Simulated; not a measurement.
# TiO3Ca, a composed functional: a self-consistent calculation at fixed positions

Program: an electronic-structure code (development build), plane waves with its own PAW datasets. The cell is a known structure type with other elements put in, then strained and with its atoms displaced. It was generated, and needn't be a real material.

## Input

Lengths are in Å, energies in eV and positions fractional. Keys for the starting density, mixing and convergence are left out.

```yaml
crystal:
  lattice:
    - [3.749553, 0.039047, -0.058293]
    - [0.039047, 3.778321, -0.108005]
    - [-0.058293, -0.108005, 3.653445]
  atoms:
    - { symbol: Ti, position: [0.500462, 0.516079, 0.470426], spin: 1.0 }
    - { symbol: O, position: [0.48647, 0.493911, 0.98375], spin: 0.0 }
    - { symbol: O, position: [0.983457, 0.505237, 0.511641], spin: 0.0 }
    - { symbol: O, position: [0.533025, 0.021803, 0.475865], spin: 0.0 }
    - { symbol: Ca, position: [0.983256, 0.032393, 0.001774], spin: 0.0 }
kpoints:
  mp_grid: { grid: [3, 3, 3], shift: [0, 0, 0] }
magnetization:
  spin_polarized: true
scf:
  occupations: { method: fermi_dirac }
hamiltonian:
  pseudopotentials: { kind: paw }
  xc: { preset: r2scan0, exx: 0.313 }
basis:
  ecutwfc: 500
```

## Result

The hybrid ran on the mesh above. Its free energy and density were then corrected to a 5×5×5 mesh, by adding the change that an r2SCAN run showed between the two meshes.

- Free energy: -6037.0816 eV per cell, -1207.4163 eV per atom (its zero depends on the PAW datasets)
- Valence electrons: 40
- k-points at the start of the run: 14
- Spin: collinear, with every site's spin moment under 0.01 μB

Electrons near each atom are the smooth valence density's integral over a sphere (radii in Å: Ti 1.40, O 0.95, Ca 1.40). The spheres may overlap, only waves up to 11 Å⁻¹ are summed, and the values aren't ionic charges.

| Atom | Electrons |
|---|---|
| Ti 1 | 12.99 |
| O 2 | 5.94 |
| O 3 | 5.90 |
| O 4 | 5.89 |
| Ca 5 | 8.43 |

Long-wave Fourier components of the smooth valence density, as the integral over the cell of the density times exp(-iG·r), in electrons:

| h k l | d, Å | Re | Im |
|---|---|---|---|
| 0 1 0 | 3.773 | -6.95 | -1.25 |
| 1 0 0 | 3.748 | -6.73 | 1.90 |
| 0 0 1 | 3.648 | -6.54 | -1.47 |
| 0 1 -1 | 2.701 | 7.14 | -1.17 |
| 1 1 0 | 2.685 | 7.44 | 0.48 |
| 1 0 -1 | 2.655 | 6.84 | -2.80 |
| 1 -1 0 | 2.634 | 6.93 | 2.06 |
| 1 0 1 | 2.575 | 6.92 | 0.48 |
| 0 1 1 | 2.550 | 6.80 | -1.56 |
| 1 1 -1 | 2.230 | 9.20 | 0.08 |
| 1 -1 1 | 2.154 | 9.00 | 0.71 |
| 1 -1 -1 | 2.116 | 8.46 | 1.45 |
| 1 1 1 | 2.100 | 8.55 | -0.73 |
| 0 2 0 | 1.887 | 15.7 | -2.90 |

This state isn't known to be the ground state. A hybrid can settle in a wrong state on a partly filled d or f shell, so these values are doubtful.
